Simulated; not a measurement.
# Si2Re2PrC, r2SCAN: a self-consistent calculation at fixed positions

Program: an electronic-structure code (development build), plane waves with its own PAW datasets. The cell is a known structure type with other elements put in, then strained and with its atoms displaced. It was generated, and needn't be a real material.

## Input

Lengths are in Å, energies in eV and positions fractional. Keys for the starting density, mixing and convergence are left out.

```yaml
crystal:
  lattice:
    - [4.318403, 0.017426, 0.003994]
    - [0.017426, 4.254584, 0.025989]
    - [0.005128, 0.033361, 5.534744]
  atoms:
    - { symbol: Si, position: [0.507353, 0.487225, 0.272476] }
    - { symbol: Si, position: [0.48872, 0.506058, 0.727673] }
    - { symbol: Re, position: [0.003766, 0.491785, 0.003222] }
    - { symbol: Re, position: [0.479837, 0.006175, 0.975245] }
    - { symbol: Pr, position: [0.001674, 0.004296, 0.512379] }
    - { symbol: C, position: [0.008253, 0.985301, 0.007521] }
kpoints:
  mp_grid: { grid: [4, 4, 3], shift: [0.0, 0.5, 0.5] }
magnetization:
  spin_polarized: false
scf:
  occupations: { method: fermi_dirac }
  lower_state_search: standard
hamiltonian:
  pseudopotentials: { kind: paw }
  xc: r2scan
basis:
  ecutwfc: 500
```

## Result

- Free energy: -30240.8800 eV per cell, -5040.1467 eV per atom (its zero depends on the PAW datasets)
- Energy extrapolated to zero smearing: -30240.6954 eV per cell
- Valence electrons: 55
- k-points at the start of the run: 24
- Spin: not polarised

Electrons near each atom are the smooth valence density's integral over a sphere (radii in Å: Si 1.40, Re 1.40, Pr 1.40, C 1.06). The spheres may overlap, only waves up to 11 Å⁻¹ are summed, and the values aren't ionic charges.

| Atom | Electrons |
|---|---|
| Si 1 | 3.46 |
| Si 2 | 3.61 |
| Re 3 | 13.80 |
| Re 4 | 13.82 |
| Pr 5 | 10.36 |
| C 6 | 3.93 |

Long-wave Fourier components of the smooth valence density, as its integral over the cell times exp(-iG·r), in electrons:

| h k l | d, Å | Re | Im |
|---|---|---|---|
| 0 0 1 | 5.534 | 17.5 | 2.30 |
| 1 0 0 | 4.318 | 7.10 | -1.99 |
| 0 1 0 | 4.254 | 6.97 | -1.04 |
| 1 0 1 | 3.408 | -2.97 | -2.74 |
| 1 0 -1 | 3.402 | -3.69 | -0.20 |
| 0 1 1 | 3.393 | -3.73 | 1.64 |
| 0 1 -1 | 3.353 | -3.46 | -2.44 |
| 1 1 0 | 3.043 | -6.54 | -1.02 |
| 1 -1 0 | 3.018 | -6.48 | -1.06 |
| 0 0 2 | 2.767 | 19.7 | 1.01 |
| 1 1 1 | 2.678 | -16.9 | -1.29 |
| 1 -1 -1 | 2.658 | -16.8 | -0.34 |
| 1 1 -1 | 2.655 | -16.9 | 0.12 |
| 1 -1 1 | 2.642 | -16.6 | -1.69 |

This state isn't known to be the ground state.
